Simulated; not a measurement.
# V2F6, r2SCAN +U: a self-consistent calculation at fixed positions

Program: an electronic-structure code (development build), plane waves with its own PAW datasets. The cell matches entry 1000468 of the Crystallography Open Database, at 1.031 times its volume per atom.

## Input

Lengths are in Å, energies in eV and positions fractional. Keys for the starting density, mixing and convergence are left out.

```yaml
crystal:
  lattice:
    - [2.61069705, 1.50728352, 4.52560898]
    - [-2.61069705, 1.50728352, 4.52560898]
    - [0.0, -3.01457714, 4.52560898]
  atoms:
    - { symbol: V, position: [0.0, 0.0, 0.0], spin: 2.0 }
    - { symbol: V, position: [0.5, 0.5, 0.5], spin: -2.0 }
    - { symbol: F, position: [0.6501, 0.8499, 0.25] }
    - { symbol: F, position: [0.25, 0.6501, 0.8499] }
    - { symbol: F, position: [0.8499, 0.25, 0.6501] }
    - { symbol: F, position: [0.3499, 0.1501, 0.75] }
    - { symbol: F, position: [0.75, 0.3499, 0.1501] }
    - { symbol: F, position: [0.1501, 0.75, 0.3499] }
kpoints:
  mp_grid: { grid: [4, 4, 4], shift: [0.5, 0.5, 0.5] }
magnetization:
  spin_polarized: true
scf:
  occupations: { method: fermi_dirac }
hamiltonian:
  pseudopotentials: { kind: paw }
  xc: r2scan
  hubbard:
    projectors: all-electron-ortho-atomic
    sites: [{ species: V, l: d, u_eff: 5.92 }]
basis:
  ecutwfc: 500
```

## Result

- Free energy: -10696.3301 eV per cell, -1337.0413 eV per atom (its zero depends on the PAW datasets)
- Energy extrapolated to zero smearing: -10696.3301 eV per cell
- Valence electrons: 68
- k-points at the start of the run: 12
- Spin: collinear
- Total spin moment of the cell: about 0.0 μB

Electrons near each atom are the smooth valence density's integral over a sphere (radii in Å: V 1.40, F 0.96). The spheres may overlap, only waves up to 11 Å⁻¹ are summed, and the values aren't ionic charges. The spin moments are the program's own, from other spheres that don't overlap.

| Atom | Electrons | Spin moment, μB |
|---|---|---|
| V 1 | 12.55 | 1.57 |
| V 2 | 12.55 | -1.57 |
| F 3 | 6.80 | 0.00 |
| F 4 | 6.80 | 0.00 |
| F 5 | 6.80 | 0.00 |
| F 6 | 6.80 | 0.00 |
| F 7 | 6.80 | 0.00 |
| F 8 | 6.80 | 0.00 |

Long-wave Fourier components of the smooth valence density, as its integral over the cell times exp(-iG·r), in electrons:

| h k l | d, Å | Re | Im |
|---|---|---|---|
| 0 1 1 | 3.763 | 25.8 | 0.00 |
| 1 1 0 | 3.763 | 25.8 | 0.00 |
| 1 0 1 | 3.763 | 25.8 | 0.00 |
| 1 2 1 | 2.715 | 8.70 | 0.00 |
| 1 1 2 | 2.715 | 8.70 | 0.00 |
| 2 1 1 | 2.715 | 8.70 | 0.00 |
| 0 1 -1 | 2.611 | 1.28 | 0.00 |
| 1 0 -1 | 2.611 | 1.28 | 0.00 |
| 1 -1 0 | 2.611 | 1.28 | 0.00 |
| 2 2 2 | 2.263 | -14.1 | 0.00 |
| 0 2 1 | 2.261 | 19.2 | 0.00 |
| 1 2 0 | 2.261 | -19.2 | 0.00 |
| 0 1 2 | 2.261 | -19.2 | 0.00 |
| 2 1 0 | 2.261 | 19.2 | 0.00 |

This state isn't known to be the ground state.
